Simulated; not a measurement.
# Cr2O8V2, a composed functional: a self-consistent calculation at fixed positions

Program: an electronic-structure code (development build), plane waves with its own PAW datasets. The cell is strained, with displaced atoms. It was generated, and needn't be a real material.

## Input

Lengths are in Å, energies in eV and positions fractional. Keys for the starting density, mixing and convergence are left out.

```yaml
crystal:
  lattice:
    - [2.95642, 4.2528811, -0.0417725]
    - [2.83145293, -4.16810812, 0.03456297]
    - [0.00773911, 0.05558688, -6.14680838]
  atoms:
    - { symbol: Cr, position: [0.98866584, 0.9877441, 0.9863944] }
    - { symbol: Cr, position: [0.01095345, 0.00095829, 0.48823686] }
    - { symbol: O, position: [0.26906924, 0.75394901, 0.98383183] }
    - { symbol: O, position: [0.75583893, 0.22146388, 0.48703046] }
    - { symbol: O, position: [0.7585221, 0.24712328, 0.02860406] }
    - { symbol: O, position: [0.24472553, 0.75140667, 0.53024479] }
    - { symbol: O, position: [0.7319268, 0.77511939, 0.76135228] }
    - { symbol: O, position: [0.27147991, 0.22868754, 0.24791958] }
    - { symbol: O, position: [0.78064941, 0.7437754, 0.25911454] }
    - { symbol: O, position: [0.23831467, 0.29889177, 0.7496477] }
    - { symbol: V, position: [0.34630848, 0.66167057, 0.74852037] }
    - { symbol: V, position: [0.62847328, 0.33314648, 0.23610198] }
kpoints:
  mp_grid: { grid: [4, 4, 3], shift: [0.5, 0.0, 0.0] }
magnetization:
  spin_polarized: false
scf:
  occupations: { method: fermi_dirac, width: 0.1464 }
  lower_state_search: "off"
hamiltonian:
  pseudopotentials: { kind: paw }
  xc:
    exchange: { pbe: { weight: 1.0, kappa: 0.513, mu: 0.2044 } }
    correlation: lyp
basis:
  ecutwfc: 420
```

## Result

- Free energy: -17074.3109 eV per cell, -1422.8592 eV per atom (its zero depends on the PAW datasets)
- Energy extrapolated to zero smearing: -17073.8707 eV per cell
- Valence electrons: 102
- k-points at the start of the run: 24
- Spin: not polarised

Electrons near each atom are the smooth valence density's integral over a sphere (radii in Å: Cr 1.40, O 0.95, V 1.40). The spheres may overlap, only waves up to 11 Å⁻¹ are summed, and the values aren't ionic charges.

| Atom | Electrons |
|---|---|
| Cr 1 | 13.31 |
| Cr 2 | 13.43 |
| O 3 | 5.75 |
| O 4 | 5.56 |
| O 5 | 5.82 |
| O 6 | 5.81 |
| O 7 | 5.64 |
| O 8 | 5.70 |
| O 9 | 5.62 |
| O 10 | 5.69 |
| V 11 | 15.36 |
| V 12 | 14.37 |

Long-wave Fourier components of the smooth valence density, as its integral over the cell times exp(-iG·r), in electrons:

| h k l | d, Å | Re | Im |
|---|---|---|---|
| 0 0 1 | 6.146 | 0.96 | 0.38 |
| 1 0 0 | 4.835 | 9.93 | -1.05 |
| 0 1 0 | 4.704 | 13.1 | 0.99 |
| 1 -1 0 | 4.209 | 14.3 | 1.39 |
| 1 0 1 | 3.823 | 15.8 | 2.65 |
| 1 0 -1 | 3.778 | -18.3 | 1.36 |
| 0 1 -1 | 3.751 | 17.8 | 1.64 |
| 0 1 1 | 3.720 | -19.8 | -1.25 |
| 1 -1 1 | 3.502 | -22.3 | -1.48 |
| 1 -1 -1 | 3.444 | 21.9 | 1.14 |
| 0 0 2 | 3.073 | 1.22 | 0.82 |
| 1 1 0 | 2.893 | 33.6 | 4.06 |
| 1 1 1 | 2.620 | 1.94 | 1.18 |
| 1 1 -1 | 2.615 | -1.15 | 0.08 |

This state isn't known to be the ground state.
